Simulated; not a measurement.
# Se4Sb4I4, PBE: a self-consistent calculation at fixed positions

Program: an electronic-structure code (development build), plane waves with its own PAW datasets. The cell is a known structure type with other elements put in, then strained and with its atoms displaced. It was generated, and needn't be a real material.

## Input

Lengths are in Å, energies in eV and positions fractional. Keys for the starting density, mixing and convergence are left out.

```yaml
crystal:
  lattice:
    - [8.461928, -0.002849, 0.008262]
    - [-0.003387, 10.071528, 4.0e-06]
    - [0.003976, 2.0e-06, 4.080451]
  atoms:
    - { symbol: Se, position: [0.853909, 0.069194, 0.253302] }
    - { symbol: Se, position: [0.162645, 0.959334, 0.690414] }
    - { symbol: Se, position: [0.348544, 0.476257, 0.220776] }
    - { symbol: Se, position: [0.648487, 0.573187, 0.74544] }
    - { symbol: Sb, position: [0.127313, 0.112424, 0.186065] }
    - { symbol: Sb, position: [0.869087, 0.875216, 0.784134] }
    - { symbol: Sb, position: [0.619412, 0.366318, 0.311186] }
    - { symbol: Sb, position: [0.359265, 0.61069, 0.728133] }
    - { symbol: I, position: [0.521226, 0.798567, 0.273747] }
    - { symbol: I, position: [0.504331, 0.171505, 0.700699] }
    - { symbol: I, position: [0.997378, 0.670892, 0.285906] }
    - { symbol: I, position: [0.013881, 0.325563, 0.775342] }
kpoints:
  mp_grid: { grid: [2, 2, 5], shift: [0.0, 0.0, 0.5] }
magnetization:
  spin_polarized: false
scf:
  occupations: { method: fermi_dirac }
  lower_state_search: "off"
hamiltonian:
  pseudopotentials: { kind: paw }
  xc: pbe
basis:
  ecutwfc: 420
```

## Result

- Free energy: -77866.0735 eV per cell, -6488.8395 eV per atom (its zero depends on the PAW datasets)
- Energy extrapolated to zero smearing: -77866.0722 eV per cell
- Valence electrons: 192
- k-points at the start of the run: 12
- Spin: not polarised

Electrons near each atom are the smooth valence density's integral over a sphere (radii in Å: Se 1.40, Sb 1.40, I 1.40). The spheres may overlap, only waves up to 11 Å⁻¹ are summed, and the values aren't ionic charges.

| Atom | Electrons |
|---|---|
| Se 1 | 15.14 |
| Se 2 | 15.14 |
| Se 3 | 15.32 |
| Se 4 | 15.05 |
| Sb 5 | 13.23 |
| Sb 6 | 12.89 |
| Sb 7 | 13.00 |
| Sb 8 | 13.26 |
| I 9 | 15.11 |
| I 10 | 15.13 |
| I 11 | 15.07 |
| I 12 | 15.10 |

Long-wave Fourier components of the smooth valence density, as its integral over the cell times exp(-iG·r), in electrons:

| h k l | d, Å | Re | Im |
|---|---|---|---|
| 0 1 0 | 10.072 | -2.29 | 2.30 |
| 1 0 0 | 8.462 | -0.45 | -0.69 |
| 1 -1 0 | 6.481 | 33.3 | 5.78 |
| 1 1 0 | 6.477 | 30.1 | -1.04 |
| 0 2 0 | 5.036 | 10.3 | -14.3 |
| 1 -2 0 | 4.329 | 9.84 | -14.4 |
| 1 2 0 | 4.326 | -3.79 | -8.31 |
| 2 0 0 | 4.231 | 30.6 | -5.34 |
| 0 0 1 | 4.080 | -8.44 | 0.25 |
| 2 -1 0 | 3.902 | 10.7 | -0.01 |
| 2 1 0 | 3.900 | -16.4 | -5.44 |
| 0 1 1 | 3.782 | -0.35 | -1.85 |
| 0 1 -1 | 3.782 | 0.14 | -4.54 |
| 1 0 1 | 3.678 | 11.4 | -2.35 |

This state isn't known to be the ground state.
